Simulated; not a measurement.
# GaAu4Se8, LDA: a self-consistent calculation at fixed positions

Program: an electronic-structure code (development build), plane waves with its own PAW datasets. The cell is a known structure type with other elements put in, then strained and with its atoms displaced. It was generated, and needn't be a real material.

## Input

Lengths are in Å, energies in eV and positions fractional. Keys for the starting density, mixing and convergence are left out.

```yaml
crystal:
  lattice:
    - [0.057281, 5.173483, 5.238149]
    - [5.215391, 0.059432, 5.235997]
    - [5.239024, 5.194964, 0.035799]
  atoms:
    - { symbol: Ga, position: [0.008753, 0.005279, 0.990659] }
    - { symbol: Au, position: [0.605023, 0.609322, 0.607201] }
    - { symbol: Au, position: [0.196718, 0.608535, 0.599431] }
    - { symbol: Au, position: [0.627882, 0.584316, 0.197905] }
    - { symbol: Au, position: [0.602504, 0.1768, 0.619947] }
    - { symbol: Se, position: [0.376926, 0.360693, 0.360679] }
    - { symbol: Se, position: [0.914872, 0.381424, 0.349127] }
    - { symbol: Se, position: [0.368957, 0.355092, 0.894701] }
    - { symbol: Se, position: [0.354155, 0.898673, 0.375061] }
    - { symbol: Se, position: [0.844573, 0.863937, 0.860031] }
    - { symbol: Se, position: [0.42069, 0.868159, 0.858951] }
    - { symbol: Se, position: [0.846336, 0.875784, 0.40726] }
    - { symbol: Se, position: [0.857956, 0.413161, 0.879656] }
kpoints:
  mp_grid: { grid: [3, 3, 3], shift: [0.0, 0.5, 0.0] }
magnetization:
  spin_polarized: false
scf:
  occupations: { method: fermi_dirac }
  lower_state_search: "off"
hamiltonian:
  pseudopotentials: { kind: paw }
  xc: lda
basis:
  ecutwfc: 420
```

## Result

- Free energy: -98230.2881 eV per cell, -7556.1760 eV per atom (its zero depends on the PAW datasets)
- Energy extrapolated to zero smearing: -98230.1603 eV per cell
- Valence electrons: 217
- k-points at the start of the run: 14
- Spin: not polarised

Electrons near each atom are the smooth valence density's integral over a sphere (radii in Å: Ga 1.40, Au 1.40, Se 1.40). The spheres may overlap, only waves up to 11 Å⁻¹ are summed, and the values aren't ionic charges.

| Atom | Electrons |
|---|---|
| Ga 1 | 12.05 |
| Au 2 | 17.98 |
| Au 3 | 18.03 |
| Au 4 | 18.10 |
| Au 5 | 18.08 |
| Se 6 | 14.96 |
| Se 7 | 15.07 |
| Se 8 | 15.11 |
| Se 9 | 15.06 |
| Se 10 | 14.98 |
| Se 11 | 14.99 |
| Se 12 | 14.93 |
| Se 13 | 14.96 |

Long-wave Fourier components of the smooth valence density, as its integral over the cell times exp(-iG·r), in electrons:

| h k l | d, Å | Re | Im |
|---|---|---|---|
| 1 1 1 | 6.052 | -26.1 | -17.9 |
| 0 0 1 | 5.997 | -21.4 | 16.5 |
| 1 0 0 | 5.964 | -24.6 | 19.1 |
| 0 1 0 | 5.960 | -21.0 | 14.6 |
| 1 1 0 | 5.219 | 8.15 | -1.16 |
| 0 1 1 | 5.198 | 9.56 | 0.43 |
| 1 0 1 | 5.154 | 16.4 | -2.09 |
| 1 2 1 | 3.695 | 14.8 | -3.75 |
| 1 1 2 | 3.689 | 15.9 | -6.27 |
| 2 1 1 | 3.680 | 17.1 | 2.67 |
| 1 0 -1 | 3.671 | 16.0 | 8.70 |
| 0 1 -1 | 3.654 | 14.7 | -10.5 |
| 1 -1 0 | 3.632 | 14.4 | -2.06 |
| 2 2 1 | 3.159 | 23.4 | -17.8 |

This state isn't known to be the ground state.
